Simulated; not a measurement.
# BaVO3, LDA +U: a self-consistent calculation at fixed positions

Program: an electronic-structure code (development build), plane waves with its own PAW datasets. The cell is a known structure type with other elements put in, at an estimated volume. It was generated, and needn't be a real material.

## Input

Lengths are in Å, energies in eV and positions fractional. Keys for the starting density, mixing and convergence are left out.

```yaml
crystal:
  lattice:
    - [3.98305511, 0.0, 0.0]
    - [0.01139958, 3.98303611, 0.0]
    - [0.01139958, 0.01136959, 3.98302612]
  atoms:
    - { symbol: Ba, position: [0.0, 0.0, 0.0] }
    - { symbol: V, position: [0.4893, 0.4893, 0.4893] }
    - { symbol: O, position: [0.5113, 0.5113, 0.02] }
    - { symbol: O, position: [0.02, 0.5113, 0.5113] }
    - { symbol: O, position: [0.5113, 0.02, 0.5113] }
kpoints:
  mp_grid: { grid: [5, 5, 5], shift: [0.0, 0.0, 0.0] }
magnetization:
  spin_polarized: false
scf:
  occupations: { method: fermi_dirac, width: 0.0124 }
  lower_state_search: "off"
hamiltonian:
  pseudopotentials: { kind: paw }
  xc: lda
  hubbard:
    projectors: all-electron-ortho-atomic
    sites: [{ species: V, l: d, u_eff: 3.26 }]
basis:
  ecutwfc: 420
```

## Result

- Free energy: -10308.5549 eV per cell, -2061.7110 eV per atom (its zero depends on the PAW datasets)
- Energy extrapolated to zero smearing: -10308.5532 eV per cell
- Valence electrons: 41
- k-points at the start of the run: 19
- Spin: not polarised

Electrons near each atom are the smooth valence density's integral over a sphere (radii in Å: Ba 1.40, V 1.40, O 0.95). The spheres may overlap, only waves up to 11 Å⁻¹ are summed, and the values aren't ionic charges.

| Atom | Electrons |
|---|---|
| Ba 1 | 7.44 |
| V 2 | 13.10 |
| O 3 | 5.66 |
| O 4 | 5.66 |
| O 5 | 5.66 |

Eigenvalues of the Hubbard occupation matrices (for one spin):

- V 2 3d: 0.30 0.30 0.34 0.37 0.37

Long-wave Fourier components of the smooth valence density, as the integral over the cell of the density times exp(-iG·r), in electrons:

| h k l | d, Å | Re | Im |
|---|---|---|---|
| 0 0 1 | 3.983 | -9.53 | -0.58 |
| 0 1 0 | 3.983 | -9.53 | -0.58 |
| 1 0 0 | 3.983 | -9.53 | -0.58 |
| 0 1 1 | 2.821 | 6.60 | 2.16 |
| 1 0 1 | 2.821 | 6.60 | 2.16 |
| 1 1 0 | 2.821 | 6.60 | 2.16 |
| 0 1 -1 | 2.812 | 6.52 | 0.00 |
| 1 -1 0 | 2.812 | 6.52 | 0.00 |
| 1 0 -1 | 2.812 | 6.52 | 0.00 |
| 1 1 1 | 2.306 | 5.72 | -4.23 |
| 1 1 -1 | 2.297 | 5.89 | -1.42 |
| 1 -1 1 | 2.297 | 5.89 | -1.42 |
| 1 -1 -1 | 2.297 | 5.89 | 1.42 |
| 0 0 2 | 1.992 | 15.2 | -0.85 |

This state isn't known to be the ground state.
